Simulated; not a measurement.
# Cd3In4S7, BLYP: a self-consistent calculation at fixed positions

Program: an electronic-structure code (development build), plane waves with its own PAW datasets. The cell is a crystal's, with a point defect. It was generated, and needn't be a real material.

## Input

Lengths are in Å, energies in eV and positions fractional. Keys for the starting density, mixing and convergence are left out.

```yaml
crystal:
  lattice:
    - [-0.014219, 5.331449, 5.330763]
    - [5.293913, 0.01583, 5.300714]
    - [5.315184, 5.322671, -0.005441]
  atoms:
    - { symbol: Cd, position: [0.985245, 0.982481, 0.000467] }
    - { symbol: Cd, position: [0.242235, 0.232502, 0.260096] }
    - { symbol: In, position: [0.63353, 0.654391, 0.586445] }
    - { symbol: In, position: [0.13293, 0.61767, 0.605359] }
    - { symbol: In, position: [0.601301, 0.648344, 0.128886] }
    - { symbol: In, position: [0.601128, 0.128127, 0.608779] }
    - { symbol: S, position: [0.442419, 0.38273, 0.363898] }
    - { symbol: S, position: [0.420454, 0.895636, 0.857325] }
    - { symbol: Cd, position: [0.393398, 0.376237, 0.834966] }
    - { symbol: S, position: [0.868358, 0.421229, 0.878952] }
    - { symbol: S, position: [0.860984, 0.371022, 0.359817] }
    - { symbol: S, position: [0.871623, 0.868308, 0.848727] }
    - { symbol: S, position: [0.412135, 0.820574, 0.36544] }
    - { symbol: S, position: [0.838235, 0.89754, 0.410926] }
kpoints:
  mp_grid: { grid: [3, 3, 3], shift: [0.5, 0.0, 0.5] }
magnetization:
  spin_polarized: false
scf:
  occupations: { method: fermi_dirac, width: 0.0862 }
  lower_state_search: "off"
hamiltonian:
  pseudopotentials: { kind: paw }
  xc: blyp
basis:
  ecutwfc: 420
```

## Result

- Free energy: -53610.0038 eV per cell, -3829.2860 eV per atom (its zero depends on the PAW datasets)
- Energy extrapolated to zero smearing: -53609.9580 eV per cell
- Valence electrons: 154
- k-points at the start of the run: 14
- Spin: not polarised

Electrons near each atom are the smooth valence density's integral over a sphere (radii in Å: Cd 1.40, In 1.40, S 1.32). The spheres may overlap, only waves up to 11 Å⁻¹ are summed, and the values aren't ionic charges.

| Atom | Electrons |
|---|---|
| Cd 1 | 18.77 |
| Cd 2 | 18.86 |
| In 3 | 11.62 |
| In 4 | 11.61 |
| In 5 | 11.94 |
| In 6 | 12.13 |
| S 7 | 5.69 |
| S 8 | 5.58 |
| Cd 9 | 19.02 |
| S 10 | 5.38 |
| S 11 | 5.45 |
| S 12 | 5.46 |
| S 13 | 5.69 |
| S 14 | 5.60 |

Long-wave Fourier components of the smooth valence density, as its integral over the cell times exp(-iG·r), in electrons:

| h k l | d, Å | Re | Im |
|---|---|---|---|
| 1 0 0 | 6.159 | -13.7 | -5.54 |
| 0 0 1 | 6.146 | 2.48 | 6.56 |
| 1 1 1 | 6.137 | -14.2 | 5.41 |
| 0 1 0 | 6.113 | -4.60 | -6.17 |
| 1 0 1 | 5.319 | 6.32 | -10.7 |
| 1 1 0 | 5.318 | -2.40 | 13.5 |
| 0 1 1 | 5.312 | 4.54 | -10.4 |
| 1 0 -1 | 3.771 | 19.6 | 3.24 |
| 2 1 1 | 3.770 | 42.5 | 13.1 |
| 1 1 2 | 3.761 | 19.4 | 2.35 |
| 1 -1 0 | 3.756 | 42.1 | 1.33 |
| 0 1 -1 | 3.752 | 18.5 | 3.74 |
| 1 2 1 | 3.746 | 42.0 | 8.36 |
| 2 1 0 | 3.216 | 28.5 | 15.8 |

This state isn't known to be the ground state.
